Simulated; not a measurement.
# Bi2P2O7F, PBE: a self-consistent calculation at fixed positions

Program: an electronic-structure code (development build), plane waves with its own PAW datasets. The cell is a crystal's, with a point defect. It was generated, and needn't be a real material.

## Input

Lengths are in Å, energies in eV and positions fractional. Keys for the starting density, mixing and convergence are left out.

```yaml
crystal:
  lattice:
    - [4.96674, 0.019732, -0.055028]
    - [0.028546, 7.181308, 0.073919]
    - [-0.578827, 0.046927, 4.696165]
  atoms:
    - { symbol: Bi, position: [0.137625, 0.993728, 0.18784] }
    - { symbol: Bi, position: [0.863855, 0.49527, 0.809294] }
    - { symbol: P, position: [0.293918, 0.49141, 0.337616] }
    - { symbol: P, position: [0.686646, 0.994022, 0.654389] }
    - { symbol: O, position: [0.211028, 0.312887, 0.159887] }
    - { symbol: O, position: [0.794494, 0.808639, 0.869259] }
    - { symbol: O, position: [0.110765, 0.68369, 0.184343] }
    - { symbol: F, position: [0.904332, 0.142845, 0.758056] }
    - { symbol: O, position: [0.626952, 0.59322, 0.256248] }
    - { symbol: O, position: [0.379278, 0.056348, 0.744303] }
    - { symbol: O, position: [0.301304, 0.451825, 0.67694] }
    - { symbol: O, position: [0.690737, 0.958351, 0.348792] }
kpoints:
  mp_grid: { grid: [4, 3, 4], shift: [0.5, 0.0, 0.5] }
magnetization:
  spin_polarized: false
scf:
  occupations: { method: gaussian, width: 0.0374 }
  lower_state_search: "off"
hamiltonian:
  pseudopotentials: { kind: paw }
  xc: pbe
basis:
  ecutwfc: 420
```

## Result

- Free energy: -31080.7440 eV per cell, -2590.0620 eV per atom (its zero depends on the PAW datasets)
- Energy extrapolated to zero smearing: -31080.7431 eV per cell
- Valence electrons: 89
- k-points at the start of the run: 24
- Spin: not polarised

Electrons near each atom are the smooth valence density's integral over a sphere (radii in Å: Bi 1.40, P 1.39, O 0.95, F 0.96). The spheres may overlap, only waves up to 11 Å⁻¹ are summed, and the values aren't ionic charges.

| Atom | Electrons |
|---|---|
| Bi 1 | 12.60 |
| Bi 2 | 12.53 |
| P 3 | 7.21 |
| P 4 | 8.72 |
| O 5 | 5.83 |
| O 6 | 5.73 |
| O 7 | 5.71 |
| F 8 | 6.87 |
| O 9 | 5.50 |
| O 10 | 5.66 |
| O 11 | 5.74 |
| O 12 | 5.90 |

Long-wave Fourier components of the smooth valence density, as its integral over the cell times exp(-iG·r), in electrons:

| h k l | d, Å | Re | Im |
|---|---|---|---|
| 0 1 0 | 7.180 | 2.32 | 1.21 |
| 1 0 0 | 4.923 | 13.2 | -0.14 |
| 0 0 1 | 4.689 | 8.04 | 1.10 |
| 1 1 0 | 4.080 | -8.92 | -1.20 |
| 1 -1 0 | 4.040 | 9.70 | 0.27 |
| 0 1 1 | 3.964 | 7.87 | -2.63 |
| 0 1 -1 | 3.889 | -10.0 | 7.08 |
| 1 0 -1 | 3.647 | 25.8 | -2.37 |
| 0 2 0 | 3.590 | 24.8 | -3.26 |
| 1 -1 -1 | 3.263 | 4.47 | 0.95 |
| 1 1 -1 | 3.240 | -2.84 | 2.20 |
| 1 0 1 | 3.189 | -3.65 | -0.08 |
| 1 1 1 | 2.938 | -1.10 | -13.5 |
| 1 2 0 | 2.915 | 0.29 | -1.08 |

This state isn't known to be the ground state.
